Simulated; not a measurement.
# Ca2BiP, a composed functional: a self-consistent calculation at fixed positions

Program: an electronic-structure code (development build), plane waves with its own PAW datasets. The cell is a known structure type with other elements put in, at an estimated volume. It was generated, and needn't be a real material.

## Input

Lengths are in Å, energies in eV and positions fractional. Keys for the starting density, mixing and convergence are left out.

```yaml
crystal:
  lattice:
    - [4.215333, 0.0, 0.0]
    - [-2.107667, 3.650586, 0.0]
    - [-2.107667, 1.216862, 7.234206]
  atoms:
    - { symbol: Ca, position: [0.2297, 0.7703, 0.6891] }
    - { symbol: Ca, position: [0.7703, 0.2297, 0.3109] }
    - { symbol: Bi, position: [0.0, 0.0, 0.0] }
    - { symbol: P, position: [0.5, 0.5, 0.5] }
kpoints:
  mp_grid: { grid: [5, 5, 3], shift: [0.0, 0.0, 0.5] }
magnetization:
  spin_polarized: false
scf:
  occupations: { method: cold, width: 0.1567 }
  lower_state_search: "off"
hamiltonian:
  pseudopotentials: { kind: paw }
  xc:
    exchange: { pbe: { weight: 1.0, kappa: 1.066, mu: 0.1316 } }
    correlation: pbe
basis:
  ecutwfc: 420
```

## Result

- Free energy: -16573.1517 eV per cell, -4143.2879 eV per atom (its zero depends on the PAW datasets)
- Energy extrapolated to zero smearing: -16573.1609 eV per cell
- Valence electrons: 40
- k-points at the start of the run: 24
- Spin: not polarised

Electrons near each atom are the smooth valence density's integral over a sphere (radii in Å: Ca 1.40, Bi 1.40, P 1.39). The spheres may overlap, only waves up to 11 Å⁻¹ are summed, and the values aren't ionic charges.

| Atom | Electrons |
|---|---|
| Ca 1 | 8.52 |
| Ca 2 | 8.52 |
| Bi 3 | 12.82 |
| P 4 | 4.52 |

Long-wave Fourier components of the smooth valence density, as its integral over the cell times exp(-iG·r), in electrons:

| h k l | d, Å | Re | Im |
|---|---|---|---|
| 0 0 1 | 7.234 | 2.30 | 0.00 |
| 0 0 2 | 3.617 | 2.71 | 0.00 |
| 1 0 0 | 3.600 | 8.43 | 0.00 |
| 0 1 0 | 3.600 | 8.43 | 0.00 |
| 1 -1 -1 | 3.600 | 8.43 | 0.00 |
| 1 0 -1 | 3.460 | -0.61 | 0.00 |
| 1 -1 0 | 3.460 | -0.60 | 0.00 |
| 0 1 1 | 3.460 | -0.61 | 0.00 |
| 1 0 1 | 3.029 | 19.6 | 0.00 |
| 0 1 -1 | 3.029 | 19.6 | 0.00 |
| 1 -1 -2 | 3.029 | 19.6 | 0.00 |
| 1 0 -2 | 2.794 | 12.0 | 0.00 |
| 1 -1 1 | 2.794 | 12.0 | 0.00 |
| 0 1 2 | 2.794 | 12.0 | 0.00 |

This state isn't known to be the ground state.
